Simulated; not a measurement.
# Nb6Pb2, PBE: a self-consistent calculation at fixed positions

Program: an electronic-structure code (development build), plane waves with its own PAW datasets. The cell is strained, with displaced atoms. It was generated, and needn't be a real material.

## Input

Lengths are in Å, energies in eV and positions fractional. Keys for the starting density, mixing and convergence are left out.

```yaml
crystal:
  lattice:
    - [5.347236, -0.003296, 0.040162]
    - [-0.003296, 5.407847, -0.015869]
    - [0.040162, -0.015869, 5.251128]
  atoms:
    - { symbol: Nb, position: [0.251865, 0.995421, 0.489875] }
    - { symbol: Nb, position: [0.503755, 0.756541, 0.997861] }
    - { symbol: Nb, position: [0.748584, 0.995275, 0.508218] }
    - { symbol: Nb, position: [0.504576, 0.260588, 0.992978] }
    - { symbol: Nb, position: [0.99736, 0.504222, 0.75243] }
    - { symbol: Nb, position: [0.997168, 0.496968, 0.242518] }
    - { symbol: Pb, position: [0.997789, 0.998358, 0.003053] }
    - { symbol: Pb, position: [0.508917, 0.501997, 0.502983] }
kpoints:
  mp_grid: { grid: [4, 4, 4], shift: [0.0, 0.5, 0.5] }
magnetization:
  spin_polarized: false
scf:
  occupations: { method: fermi_dirac }
  lower_state_search: "off"
hamiltonian:
  pseudopotentials: { kind: paw }
  xc: pbe
basis:
  ecutwfc: 420
```

## Result

- Free energy: -51125.6477 eV per cell, -6390.7060 eV per atom (its zero depends on the PAW datasets)
- Energy extrapolated to zero smearing: -51125.4896 eV per cell
- Valence electrons: 106
- k-points at the start of the run: 32
- Spin: not polarised

Electrons near each atom are the smooth valence density's integral over a sphere (radii in Å: Nb 1.40, Pb 1.40). The spheres may overlap, only waves up to 11 Å⁻¹ are summed, and the values aren't ionic charges.

| Atom | Electrons |
|---|---|
| Nb 1 | 11.40 |
| Nb 2 | 11.42 |
| Nb 3 | 11.43 |
| Nb 4 | 11.41 |
| Nb 5 | 11.46 |
| Nb 6 | 11.45 |
| Pb 7 | 12.41 |
| Pb 8 | 12.41 |

Long-wave Fourier components of the smooth valence density, as its integral over the cell times exp(-iG·r), in electrons:

| h k l | d, Å | Re | Im |
|---|---|---|---|
| 0 1 0 | 5.408 | -0.28 | 0.97 |
| 1 0 0 | 5.347 | -0.20 | 1.70 |
| 0 0 1 | 5.251 | 0.69 | 0.48 |
| 1 -1 0 | 3.804 | 1.43 | -0.72 |
| 1 1 0 | 3.800 | 1.49 | -0.67 |
| 0 1 -1 | 3.778 | 0.84 | -0.03 |
| 1 0 1 | 3.775 | 1.15 | -0.77 |
| 0 1 1 | 3.756 | 0.59 | -0.98 |
| 1 0 -1 | 3.718 | 3.12 | 0.88 |
| 1 -1 1 | 3.103 | -0.43 | 0.39 |
| 1 1 1 | 3.088 | -1.41 | 0.66 |
| 1 1 -1 | 3.069 | 1.28 | 0.69 |
| 1 -1 -1 | 3.059 | 0.12 | 0.33 |
| 0 2 0 | 2.704 | 25.5 | 1.87 |

This state isn't known to be the ground state.
